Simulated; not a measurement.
# SnMn3N, a composed functional: a self-consistent calculation at fixed positions

Program: an electronic-structure code (development build), plane waves with its own PAW datasets. The cell matches entry 1009050 of the Crystallography Open Database, at 1.021 times its volume per atom.

## Input

Lengths are in Å, energies in eV and positions fractional. Keys for the starting density, mixing and convergence are left out.

```yaml
crystal:
  lattice:
    - [4.08805598, 0.0, 0.0]
    - [0.0, 4.08805598, 0.0]
    - [0.0, 0.0, 4.08805598]
  atoms:
    - { symbol: Sn, position: [0.0, 0.0, 0.0] }
    - { symbol: Mn, position: [0.0, 0.5, 0.5] }
    - { symbol: Mn, position: [0.5, 0.0, 0.5] }
    - { symbol: Mn, position: [0.5, 0.5, 0.0] }
    - { symbol: "N", position: [0.5, 0.5, 0.5] }
kpoints:
  mp_grid: { grid: [5, 5, 5], shift: [0.5, 0.5, 0.5] }
magnetization:
  spin_polarized: false
scf:
  occupations: { method: fermi_dirac }
  lower_state_search: "off"
hamiltonian:
  pseudopotentials: { kind: paw }
  xc: { exchange: pbe, correlation: lda }
basis:
  ecutwfc: 420
```

## Result

- Free energy: -18246.5476 eV per cell, -3649.3095 eV per atom (its zero depends on the PAW datasets)
- Energy extrapolated to zero smearing: -18246.3938 eV per cell
- Valence electrons: 64
- k-points at the start of the run: 10
- Spin: not polarised

Electrons near each atom are the smooth valence density's integral over a sphere (radii in Å: Sn 1.40, Mn 1.40, N 1.02). The spheres may overlap, only waves up to 11 Å⁻¹ are summed, and the values aren't ionic charges.

| Atom | Electrons |
|---|---|
| Sn 1 | 12.35 |
| Mn 2 | 14.68 |
| Mn 3 | 14.68 |
| Mn 4 | 14.68 |
| N 5 | 4.98 |

Long-wave Fourier components of the smooth valence density, as its integral over the cell times exp(-iG·r), in electrons:

| h k l | d, Å | Re | Im |
|---|---|---|---|
| 0 0 1 | 4.088 | -5.99 | 0.00 |
| 0 1 0 | 4.088 | -5.99 | 0.00 |
| 1 0 0 | 4.088 | -5.99 | 0.00 |
| 0 1 1 | 2.891 | 0.91 | 0.00 |
| 0 1 -1 | 2.891 | 0.91 | 0.00 |
| 1 0 1 | 2.891 | 0.91 | 0.00 |
| 1 0 -1 | 2.891 | 0.91 | 0.00 |
| 1 1 0 | 2.891 | 0.91 | 0.00 |
| 1 -1 0 | 2.891 | 0.91 | 0.00 |
| 1 1 1 | 2.360 | 30.1 | 0.00 |
| 1 1 -1 | 2.360 | 30.1 | 0.00 |
| 1 -1 1 | 2.360 | 30.1 | 0.00 |
| 1 -1 -1 | 2.360 | 30.1 | 0.00 |
| 0 0 2 | 2.044 | 30.6 | 0.00 |

This state isn't known to be the ground state.
